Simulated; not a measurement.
# AgAlS2, PBE +U with spin-orbit coupling: a self-consistent calculation at fixed positions

Program: an electronic-structure code (development build), plane waves with its own PAW datasets. The cell matches entry 7209296 of the Crystallography Open Database, at 1.031 times its volume per atom.

## Input

Lengths are in Å, energies in eV and positions fractional. Keys for the starting density, mixing and convergence are left out.

```yaml
crystal:
  lattice:
    - [3.535764, 0.0, 0.0]
    - [-1.767882, 3.062063, 0.0]
    - [0.0, 0.0, 6.909894]
  atoms:
    - { symbol: Ag, position: [0.3333, 0.6667, 0.545] }
    - { symbol: Al, position: [0.0, 0.0, 0.0] }
    - { symbol: S, position: [0.3333, 0.6667, 0.186] }
    - { symbol: S, position: [0.6667, 0.3333, 0.814] }
kpoints:
  mp_grid: { grid: [6, 6, 3], shift: [0.0, 0.0, 0.5] }
magnetization:
  noncollinear: true
  spin_orbit: true
scf:
  occupations: { method: fermi_dirac }
hamiltonian:
  pseudopotentials: { kind: paw_fr }
  xc: pbe
  hubbard:
    projectors: all-electron-ortho-atomic
    sites: [{ species: Ag, l: d, u_eff: 6.62 }]
    double_counting: amf
basis:
  ecutwfc: 420
```

## Result

- Free energy: -9937.2684 eV per cell, -2484.3171 eV per atom (its zero depends on the PAW datasets)
- Energy extrapolated to zero smearing: -9937.2684 eV per cell
- Valence electrons: 34
- k-points at the start of the run: 34
- Spin: spinor wavefunctions, with every site's spin moment under 0.01 μB

Electrons near each atom are the smooth valence density's integral over a sphere (radii in Å: Ag 1.40, Al 1.40, S 1.32). The spheres may overlap, only waves up to 11 Å⁻¹ are summed, and the values aren't ionic charges.

| Atom | Electrons |
|---|---|
| Ag 1 | 17.93 |
| Al 2 | 2.35 |
| S 3 | 5.47 |
| S 4 | 5.48 |

Eigenvalues of the Hubbard occupation matrices (spin and orbital together):

- Ag 1 4d: 0.98 0.98 0.99 0.99 0.99 0.99 1.00 1.00 1.00 1.00

Long-wave Fourier components of the smooth valence density, as the integral over the cell of the density times exp(-iG·r), in electrons:

| h k l | d, Å | Re | Im |
|---|---|---|---|
| 0 0 1 | 6.910 | -10.5 | 4.80 |
| 0 0 2 | 3.455 | 7.93 | -7.43 |
| 0 1 0 | 3.062 | -8.64 | 11.1 |
| 1 0 0 | 3.062 | -8.64 | -11.1 |
| 1 -1 0 | 3.062 | -8.65 | 11.1 |
| 0 1 1 | 2.800 | 5.97 | -11.6 |
| 0 1 -1 | 2.800 | 4.33 | -8.29 |
| 1 0 1 | 2.800 | 4.33 | 8.29 |
| 1 0 -1 | 2.800 | 5.97 | 11.6 |
| 1 -1 1 | 2.800 | 5.97 | -11.6 |
| 1 -1 -1 | 2.800 | 4.33 | -8.29 |
| 0 0 3 | 2.303 | -9.32 | 7.46 |
| 0 1 2 | 2.292 | 3.13 | 9.95 |
| 0 1 -2 | 2.292 | -9.69 | 4.63 |

This state isn't known to be the ground state.
